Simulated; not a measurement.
# CoS4SnCu2, PBE: a self-consistent calculation at fixed positions

Program: an electronic-structure code (development build), plane waves with its own PAW datasets. The cell is a known structure type with other elements put in, at an estimated volume. It was generated, and needn't be a real material.

## Input

Lengths are in Å, energies in eV and positions fractional. Keys for the starting density, mixing and convergence are left out.

```yaml
crystal:
  lattice:
    - [0.0, 5.527879, 0.0]
    - [5.527879, 0.0, 0.0]
    - [2.763939, 2.763939, -5.517833]
  atoms:
    - { symbol: Co, position: [0.0, 0.0, 0.0] }
    - { symbol: S, position: [0.3702, 0.3702, 0.7384] }
    - { symbol: S, position: [0.6298, 0.1086, 0.2616] }
    - { symbol: S, position: [0.8914, 0.8914, 0.7384] }
    - { symbol: S, position: [0.1086, 0.6298, 0.2616] }
    - { symbol: Sn, position: [0.5, 0.5, 0.0] }
    - { symbol: Cu, position: [0.75, 0.25, 0.5] }
    - { symbol: Cu, position: [0.25, 0.75, 0.5] }
kpoints:
  mp_grid: { grid: [4, 4, 3], shift: [0.5, 0.5, 0.5] }
magnetization:
  spin_polarized: false
scf:
  occupations: { method: fermi_dirac, width: 0.0398 }
  lower_state_search: "off"
hamiltonian:
  pseudopotentials: { kind: paw }
  xc: pbe
basis:
  ecutwfc: 420
```

## Result

- Free energy: -28010.5343 eV per cell, -3501.3168 eV per atom (its zero depends on the PAW datasets)
- Energy extrapolated to zero smearing: -28010.5122 eV per cell
- Valence electrons: 93
- k-points at the start of the run: 16
- Spin: not polarised

Electrons near each atom are the smooth valence density's integral over a sphere (radii in Å: Co 1.39, S 1.32, Sn 1.40, Cu 1.40). The spheres may overlap, only waves up to 11 Å⁻¹ are summed, and the values aren't ionic charges.

| Atom | Electrons |
|---|---|
| Co 1 | 16.45 |
| S 2 | 5.35 |
| S 3 | 5.35 |
| S 4 | 5.35 |
| S 5 | 5.35 |
| Sn 6 | 12.25 |
| Cu 7 | 18.56 |
| Cu 8 | 18.56 |

Long-wave Fourier components of the smooth valence density, as its integral over the cell times exp(-iG·r), in electrons:

| h k l | d, Å | Re | Im |
|---|---|---|---|
| 0 0 1 | 5.518 | -9.27 | 0.00 |
| 0 1 0 | 4.942 | 4.83 | 0.00 |
| 0 1 1 | 4.942 | 4.83 | 0.00 |
| 1 0 0 | 4.942 | 4.83 | 0.00 |
| 1 0 1 | 4.942 | 4.83 | 0.00 |
| 1 1 1 | 3.909 | -8.31 | 0.00 |
| 1 -1 0 | 3.909 | -8.31 | 0.00 |
| 1 1 0 | 3.190 | 51.3 | 11.4 |
| 1 1 2 | 3.190 | 51.3 | -11.4 |
| 1 -1 1 | 3.190 | 51.3 | 11.4 |
| 1 -1 -1 | 3.190 | 51.3 | -11.4 |
| 0 1 2 | 3.062 | 3.95 | 0.00 |
| 1 0 2 | 3.062 | 3.95 | 0.00 |
| 0 1 -1 | 3.062 | 3.95 | 0.00 |

This state isn't known to be the ground state.
